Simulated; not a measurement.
# F6PbTi, PBE +U with spin-orbit coupling: a self-consistent calculation at fixed positions

Program: an electronic-structure code (development build), plane waves with its own PAW datasets. The cell is a known structure type with other elements put in, then strained and with its atoms displaced. It was generated, and needn't be a real material.

## Input

Lengths are in Å, energies in eV and positions fractional. Keys for the starting density, mixing and convergence are left out.

```yaml
crystal:
  lattice:
    - [5.531161, 0.023911, 0.008244]
    - [-2.744873, 4.77714, -0.020067]
    - [-2.751403, 1.568162, 4.920674]
  atoms:
    - { symbol: F, position: [0.39362, 0.934831, 0.220955] }
    - { symbol: F, position: [0.092, 0.222395, 0.225999] }
    - { symbol: F, position: [0.796887, 0.641473, 0.181335] }
    - { symbol: F, position: [0.628215, 0.035373, 0.765923] }
    - { symbol: F, position: [0.968599, 0.789396, 0.787333] }
    - { symbol: F, position: [0.206016, 0.413863, 0.766866] }
    - { symbol: Pb, position: [0.966397, 0.999158, 0.964699] }
    - { symbol: Ti, position: [0.526096, 0.526996, 0.534904], spin: 1, spin_axis: [-0.47019, 0.26798, 0.8409] }
kpoints:
  mp_grid: { grid: [4, 4, 4], shift: [0.5, 0.0, 0.5] }
magnetization:
  noncollinear: true
  spin_orbit: true
scf:
  occupations: { method: gaussian, width: 0.1969 }
hamiltonian:
  pseudopotentials: { kind: paw_fr }
  xc: pbe
  hubbard:
    projectors: all-electron-ortho-atomic
    sites: [{ species: Ti, l: d, u_eff: 2.82 }]
basis:
  ecutwfc: 420
```

## Result

- Free energy: -19290.4080 eV per cell, -2411.3010 eV per atom (its zero depends on the PAW datasets)
- Energy extrapolated to zero smearing: -19290.4080 eV per cell
- Valence electrons: 68
- k-points at the start of the run: 64
- Spin: spinor wavefunctions
- Total spin moment of the cell: about (-0.9, 0.6, 1.7) μB

Electrons near each atom are the smooth valence density's integral over a sphere (radii in Å: F 0.96, Pb 1.40, Ti 1.40). The spheres may overlap, only waves up to 11 Å⁻¹ are summed, and the values aren't ionic charges. The spin moments are the program's own, under a smooth weight round each atom that overlaps its neighbours', so an atom can show some of a neighbour's spin and they needn't add up to the total.

| Atom | Electrons | Spin moment (x, y, z), μB |
|---|---|---|
| F 1 | 6.67 | -0.01, 0.01, 0.02 |
| F 2 | 6.69 | -0.01, 0.00, 0.01 |
| F 3 | 6.81 | 0.00, 0.00, 0.01 |
| F 4 | 6.89 | -0.01, 0.00, 0.01 |
| F 5 | 6.79 | -0.01, 0.01, 0.03 |
| F 6 | 6.69 | -0.01, 0.01, 0.02 |
| Pb 7 | 13.42 | 0.00, 0.00, 0.00 |
| Ti 8 | 10.24 | -0.74, 0.43, 1.31 |

Eigenvalues of the Hubbard occupation matrices (spin and orbital together):

- Ti 8 3d: 0.01 0.02 0.02 0.02 0.05 0.06 0.06 0.06 0.99 1.00

Long-wave Fourier components of the smooth valence density, as its integral over the cell times exp(-iG·r), in electrons:

| h k l | d, Å | Re | Im |
|---|---|---|---|
| 0 0 1 | 4.930 | 8.73 | 4.69 |
| 1 0 0 | 4.571 | 6.63 | 1.81 |
| 0 1 0 | 4.565 | 6.33 | 4.29 |
| 1 -1 -1 | 4.534 | 8.29 | -1.93 |
| 1 0 -1 | 4.032 | 21.1 | 0.37 |
| 1 -1 0 | 4.020 | 18.4 | 3.59 |
| 0 1 1 | 4.008 | 16.3 | 0.31 |
| 0 1 -1 | 2.936 | 14.7 | 1.76 |
| 1 0 1 | 2.930 | 13.5 | 2.74 |
| 1 -1 -2 | 2.914 | 16.0 | -0.74 |
| 1 1 0 | 2.775 | -2.53 | 1.11 |
| 2 -1 -1 | 2.765 | 2.45 | 5.33 |
| 1 -2 -1 | 2.755 | -2.65 | 2.15 |
| 1 -1 1 | 2.521 | -4.14 | 0.46 |

This state isn't known to be the ground state.
